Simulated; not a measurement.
# P4Pt2Si2, r2SCAN: a self-consistent calculation at fixed positions

Program: an electronic-structure code (development build), plane waves with its own PAW datasets. The cell is a known structure type with other elements put in, at an estimated volume. It was generated, and needn't be a real material.

## Input

Lengths are in Å, energies in eV and positions fractional. Keys for the starting density, mixing and convergence are left out.

```yaml
crystal:
  lattice:
    - [0.0, 5.798655, 0.0]
    - [5.798655, 0.0, 0.0]
    - [2.899327, 2.899327, -5.116013]
  atoms:
    - { symbol: P, position: [0.375, 0.395, 0.75] }
    - { symbol: P, position: [0.605, 0.125, 0.25] }
    - { symbol: P, position: [0.875, 0.855, 0.75] }
    - { symbol: P, position: [0.145, 0.625, 0.25] }
    - { symbol: Pt, position: [0.5, 0.5, 0.0] }
    - { symbol: Pt, position: [0.25, 0.75, 0.5] }
    - { symbol: Si, position: [0.0, 0.0, 0.0] }
    - { symbol: Si, position: [0.75, 0.25, 0.5] }
kpoints:
  mp_grid: { grid: [4, 4, 4], shift: [0.0, 0.0, 0.5] }
magnetization:
  spin_polarized: false
scf:
  occupations: { method: gaussian, width: 0.1689 }
  lower_state_search: "off"
hamiltonian:
  pseudopotentials: { kind: paw }
  xc: r2scan
basis:
  ecutwfc: 500
```

## Result

- Free energy: -29389.5228 eV per cell, -3673.6904 eV per atom (its zero depends on the PAW datasets)
- Energy extrapolated to zero smearing: -29389.5074 eV per cell
- Valence electrons: 64
- k-points at the start of the run: 11
- Spin: not polarised

Electrons near each atom are the smooth valence density's integral over a sphere (radii in Å: P 1.39, Pt 1.40, Si 1.40). The spheres may overlap, only waves up to 11 Å⁻¹ are summed, and the values aren't ionic charges.

| Atom | Electrons |
|---|---|
| P 1 | 4.66 |
| P 2 | 4.66 |
| P 3 | 4.66 |
| P 4 | 4.66 |
| Pt 5 | 17.20 |
| Pt 6 | 17.20 |
| Si 7 | 3.10 |
| Si 8 | 3.10 |

Long-wave Fourier components of the smooth valence density, as its integral over the cell times exp(-iG·r), in electrons:

| h k l | d, Å | Re | Im |
|---|---|---|---|
| 0 1 1 | 5.045 | -13.0 | -13.0 |
| 1 0 1 | 5.045 | -13.0 | 13.0 |
| 0 1 0 | 5.045 | -13.0 | 13.0 |
| 1 0 0 | 5.045 | -13.0 | -13.0 |
| 1 -1 1 | 3.200 | 25.3 | 7.77 |
| 1 -1 -1 | 3.200 | 25.3 | -7.77 |
| 1 1 0 | 3.200 | 25.3 | 7.77 |
| 1 1 2 | 3.200 | 25.3 | -7.77 |
| 0 1 -1 | 2.940 | -9.42 | -9.42 |
| 1 0 -1 | 2.940 | -9.42 | 9.42 |
| 0 1 2 | 2.940 | -9.42 | 9.42 |
| 1 0 2 | 2.940 | -9.42 | -9.42 |
| 0 2 1 | 2.899 | 16.5 | 0.00 |
| 2 0 1 | 2.899 | 16.5 | 0.00 |

This state isn't known to be the ground state.
